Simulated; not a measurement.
# GeLi2O, a composed functional: a self-consistent calculation at fixed positions

Program: an electronic-structure code (development build), plane waves with its own PAW datasets. The cell is a known structure type with other elements put in, then strained and with its atoms displaced. It was generated, and needn't be a real material.

## Input

Lengths are in Å, energies in eV and positions fractional. Keys for the starting density, mixing and convergence are left out.

```yaml
crystal:
  lattice:
    - [-0.054117, 2.896962, 2.806152]
    - [2.814581, -0.132045, 2.884081]
    - [2.697732, 2.858041, -0.015195]
  atoms:
    - { symbol: Ge, position: [0.030397, 0.982122, 0.991798] }
    - { symbol: Li, position: [0.250364, 0.245644, 0.276894] }
    - { symbol: Li, position: [0.766194, 0.747108, 0.748468] }
    - { symbol: O, position: [0.493164, 0.498849, 0.49705] }
kpoints:
  mp_grid: { grid: [5, 5, 6], shift: [0.5, 0.0, 0.5] }
magnetization:
  spin_polarized: false
scf:
  occupations: { method: fermi_dirac }
  lower_state_search: "off"
hamiltonian:
  pseudopotentials: { kind: paw }
  xc: { exchange: rpbe, correlation: lda }
basis:
  ecutwfc: 420
```

## Result

- Free energy: -5327.7708 eV per cell, -1331.9427 eV per atom (its zero depends on the PAW datasets)
- Energy extrapolated to zero smearing: -5327.7417 eV per cell
- Valence electrons: 26
- k-points at the start of the run: 75
- Spin: not polarised

Electrons near each atom are the smooth valence density's integral over a sphere (radii in Å: Ge 1.40, Li 1.40, O 0.95). The spheres may overlap, only waves up to 11 Å⁻¹ are summed, and the values aren't ionic charges.

| Atom | Electrons |
|---|---|
| Ge 1 | 12.83 |
| Li 2 | 3.06 |
| Li 3 | 3.05 |
| O 4 | 5.43 |

Long-wave Fourier components of the smooth valence density, as its integral over the cell times exp(-iG·r), in electrons:

| h k l | d, Å | Re | Im |
|---|---|---|---|
| 0 1 0 | 3.424 | 5.52 | 1.12 |
| 1 0 0 | 3.304 | 5.46 | -2.14 |
| 0 0 1 | 3.242 | 4.99 | 0.47 |
| 1 1 1 | 3.223 | 5.50 | -0.60 |
| 1 0 1 | 2.938 | 10.2 | -0.56 |
| 1 1 0 | 2.851 | 10.1 | -0.41 |
| 0 1 1 | 2.779 | 9.88 | 1.84 |
| 1 -1 0 | 2.082 | 13.4 | -2.37 |
| 0 1 -1 | 2.079 | 13.6 | 0.73 |
| 2 1 1 | 2.015 | 13.0 | -1.73 |
| 1 2 1 | 2.011 | 13.3 | 0.60 |
| 1 0 -1 | 1.970 | 12.8 | -1.58 |
| 1 1 2 | 1.962 | 12.9 | -0.12 |
| 1 -1 1 | 1.808 | 3.83 | -1.78 |

This state isn't known to be the ground state.
